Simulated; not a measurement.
# Dy2Ru2As2S2, LDA: a self-consistent calculation at fixed positions

Program: an electronic-structure code (development build), plane waves with its own PAW datasets. The cell is a known structure type with other elements put in, at an estimated volume. It was generated, and needn't be a real material.

## Input

Lengths are in Å, energies in eV and positions fractional. Keys for the starting density, mixing and convergence are left out.

```yaml
crystal:
  lattice:
    - [4.23483, 0.0, 0.0]
    - [0.0, 4.221747, 0.0]
    - [0.0, 0.0, 8.431918]
  atoms:
    - { symbol: Dy, position: [0.25, 0.25, 0.13183] }
    - { symbol: Dy, position: [0.75, 0.75, 0.86817] }
    - { symbol: Ru, position: [0.75, 0.25, 0.5007] }
    - { symbol: Ru, position: [0.25, 0.75, 0.4993] }
    - { symbol: As, position: [0.25, 0.25, 0.6682] }
    - { symbol: As, position: [0.75, 0.75, 0.3318] }
    - { symbol: S, position: [0.75, 0.25, 0.991] }
    - { symbol: S, position: [0.25, 0.75, 0.009] }
kpoints:
  mp_grid: { grid: [4, 4, 2], shift: [0.5, 0.0, 0.5] }
magnetization:
  spin_polarized: false
scf:
  occupations: { method: gaussian, width: 0.2344 }
  lower_state_search: "off"
hamiltonian:
  pseudopotentials: { kind: paw }
  xc: lda
basis:
  ecutwfc: 420
```

## Result

- Free energy: -43583.6300 eV per cell, -5447.9538 eV per atom (its zero depends on the PAW datasets)
- Energy extrapolated to zero smearing: -43583.0444 eV per cell
- Valence electrons: 114
- k-points at the start of the run: 6
- Spin: not polarised

Electrons near each atom are the smooth valence density's integral over a sphere (radii in Å: Dy 1.40, Ru 1.40, As 1.40, S 1.32). The spheres may overlap, only waves up to 11 Å⁻¹ are summed, and the values aren't ionic charges.

| Atom | Electrons |
|---|---|
| Dy 1 | 18.43 |
| Dy 2 | 18.43 |
| Ru 3 | 15.08 |
| Ru 4 | 15.08 |
| As 5 | 14.18 |
| As 6 | 14.18 |
| S 7 | 5.86 |
| S 8 | 5.86 |

Long-wave Fourier components of the smooth valence density, as its integral over the cell times exp(-iG·r), in electrons:

| h k l | d, Å | Re | Im |
|---|---|---|---|
| 0 0 1 | 8.432 | -7.76 | 0.00 |
| 0 0 2 | 4.216 | 17.5 | 0.00 |
| 1 0 1 | 3.784 | -2.12 | 0.00 |
| 1 0 -1 | 3.784 | 2.12 | 0.00 |
| 0 1 1 | 3.775 | -1.07 | 0.00 |
| 0 1 -1 | 3.775 | 1.07 | 0.00 |
| 1 1 0 | 2.990 | -20.7 | 0.00 |
| 1 -1 0 | 2.990 | 20.7 | 0.00 |
| 1 0 2 | 2.988 | -42.8 | 0.00 |
| 1 0 -2 | 2.988 | 42.8 | 0.00 |
| 0 1 2 | 2.983 | -41.9 | 0.00 |
| 0 1 -2 | 2.983 | 41.9 | 0.00 |
| 1 1 1 | 2.818 | -20.3 | 0.00 |
| 1 1 -1 | 2.818 | -20.3 | 0.00 |

This state isn't known to be the ground state.
